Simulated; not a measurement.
# Ti3Pd5, PBE: a self-consistent calculation at fixed positions

Program: an electronic-structure code (development build), plane waves with its own PAW datasets. The cell is strained, with displaced atoms. It was generated, and needn't be a real material.

## Input

Lengths are in Å, energies in eV and positions fractional. Keys for the starting density, mixing and convergence are left out.

```yaml
crystal:
  lattice:
    - [3.323234, 0.009212, 0.009816]
    - [0.009212, 3.299715, -0.014362]
    - [0.034404, -0.050334, 11.583015]
  atoms:
    - { symbol: Ti, position: [0.49286, 0.497831, 0.129029] }
    - { symbol: Ti, position: [0.485382, 0.504579, 0.873157] }
    - { symbol: Pd, position: [0.004125, 0.997256, 0.250222] }
    - { symbol: Pd, position: [0.004894, 0.006238, 0.750341] }
    - { symbol: Pd, position: [0.001395, 0.99789, 0.997243] }
    - { symbol: Pd, position: [0.50082, 0.495478, 0.377918] }
    - { symbol: Pd, position: [0.505259, 0.499012, 0.629629] }
    - { symbol: Ti, position: [0.992528, 0.995959, 0.503158] }
kpoints:
  mp_grid: { grid: [5, 6, 2], shift: [0.5, 0.5, 0.0] }
magnetization:
  spin_polarized: false
scf:
  occupations: { method: fermi_dirac, width: 0.0361 }
  lower_state_search: "off"
hamiltonian:
  pseudopotentials: { kind: paw }
  xc: pbe
basis:
  ecutwfc: 420
```

## Result

- Free energy: -42367.8080 eV per cell, -5295.9760 eV per atom (its zero depends on the PAW datasets)
- Energy extrapolated to zero smearing: -42367.7926 eV per cell
- Valence electrons: 126
- k-points at the start of the run: 30
- Spin: not polarised

Electrons near each atom are the smooth valence density's integral over a sphere (radii in Å: Ti 1.40, Pd 1.40). The spheres may overlap, only waves up to 11 Å⁻¹ are summed, and the values aren't ionic charges.

| Atom | Electrons |
|---|---|
| Ti 1 | 10.82 |
| Ti 2 | 10.86 |
| Pd 3 | 17.38 |
| Pd 4 | 17.42 |
| Pd 5 | 17.42 |
| Pd 6 | 17.37 |
| Pd 7 | 17.40 |
| Ti 8 | 10.80 |

Long-wave Fourier components of the smooth valence density, as its integral over the cell times exp(-iG·r), in electrons:

| h k l | d, Å | Re | Im |
|---|---|---|---|
| 0 0 1 | 11.582 | -2.62 | 1.00 |
| 0 0 2 | 5.791 | -6.79 | 0.29 |
| 0 0 3 | 3.861 | 11.8 | 0.10 |
| 1 0 0 | 3.323 | 4.74 | -1.06 |
| 0 1 0 | 3.300 | 4.68 | -0.23 |
| 1 0 1 | 3.199 | 11.4 | -1.48 |
| 1 0 -1 | 3.189 | 11.3 | -1.57 |
| 0 1 -1 | 3.181 | 11.0 | 0.34 |
| 0 1 1 | 3.166 | 11.5 | 0.36 |
| 0 0 4 | 2.896 | 4.40 | 2.60 |
| 1 0 2 | 2.890 | -2.88 | 1.07 |
| 0 1 -2 | 2.878 | -3.51 | 0.40 |
| 1 0 -2 | 2.875 | -4.19 | 0.70 |
| 0 1 2 | 2.856 | -3.57 | 0.73 |

This state isn't known to be the ground state.
